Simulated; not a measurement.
# Ni4Lu2, r2SCAN: a self-consistent calculation at fixed positions

Program: an electronic-structure code (development build), plane waves with its own PAW datasets. The cell is a known structure type with other elements put in, at an estimated volume. It was generated, and needn't be a real material.

## Input

Lengths are in Å, energies in eV and positions fractional. Keys for the starting density, mixing and convergence are left out.

```yaml
crystal:
  lattice:
    - [0.0, 3.664885, 3.664885]
    - [3.664885, 0.0, 3.664885]
    - [3.664885, 3.664885, 0.0]
  atoms:
    - { symbol: Ni, position: [0.625, 0.625, 0.625] }
    - { symbol: Ni, position: [0.125, 0.625, 0.625] }
    - { symbol: Ni, position: [0.625, 0.625, 0.125] }
    - { symbol: Ni, position: [0.625, 0.125, 0.625] }
    - { symbol: Lu, position: [0.0, 0.0, 0.0] }
    - { symbol: Lu, position: [0.25, 0.25, 0.25] }
kpoints:
  mp_grid: { grid: [4, 4, 4], shift: [0.0, 0.0, 0.0] }
magnetization:
  spin_polarized: false
scf:
  occupations: { method: fermi_dirac, width: 0.0557 }
  lower_state_search: "off"
hamiltonian:
  pseudopotentials: { kind: paw }
  xc: r2scan
basis:
  ecutwfc: 500
```

## Result

- Free energy: -52870.8122 eV per cell, -8811.8020 eV per atom (its zero depends on the PAW datasets)
- Energy extrapolated to zero smearing: -52870.7928 eV per cell
- Valence electrons: 122
- k-points at the start of the run: 8
- Spin: not polarised

Electrons near each atom are the smooth valence density's integral over a sphere (radii in Å: Ni 1.38, Lu 1.40). The spheres may overlap, only waves up to 11 Å⁻¹ are summed, and the values aren't ionic charges.

| Atom | Electrons |
|---|---|
| Ni 1 | 17.62 |
| Ni 2 | 17.62 |
| Ni 3 | 17.62 |
| Ni 4 | 17.62 |
| Lu 5 | 22.91 |
| Lu 6 | 22.91 |

Long-wave Fourier components of the smooth valence density, as its integral over the cell times exp(-iG·r), in electrons:

| h k l | d, Å | Re | Im |
|---|---|---|---|
| 0 0 1 | 4.232 | -1.81 | 1.81 |
| 0 1 0 | 4.232 | -1.81 | 1.81 |
| 1 0 0 | 4.232 | -1.81 | 1.81 |
| 1 1 1 | 4.232 | -1.81 | -1.81 |
| 0 1 -1 | 2.591 | 31.2 | 0.00 |
| 1 0 -1 | 2.591 | 31.2 | 0.00 |
| 1 1 2 | 2.591 | 31.2 | 0.00 |
| 1 2 1 | 2.591 | 31.2 | 0.00 |
| 1 -1 0 | 2.591 | 31.2 | 0.00 |
| 2 1 1 | 2.591 | 31.2 | 0.00 |
| 1 1 -1 | 2.210 | 29.8 | -29.8 |
| 1 2 0 | 2.210 | 29.8 | 29.8 |
| 2 1 0 | 2.210 | 29.8 | 29.8 |
| 2 2 1 | 2.210 | 29.8 | -29.8 |

This state isn't known to be the ground state.
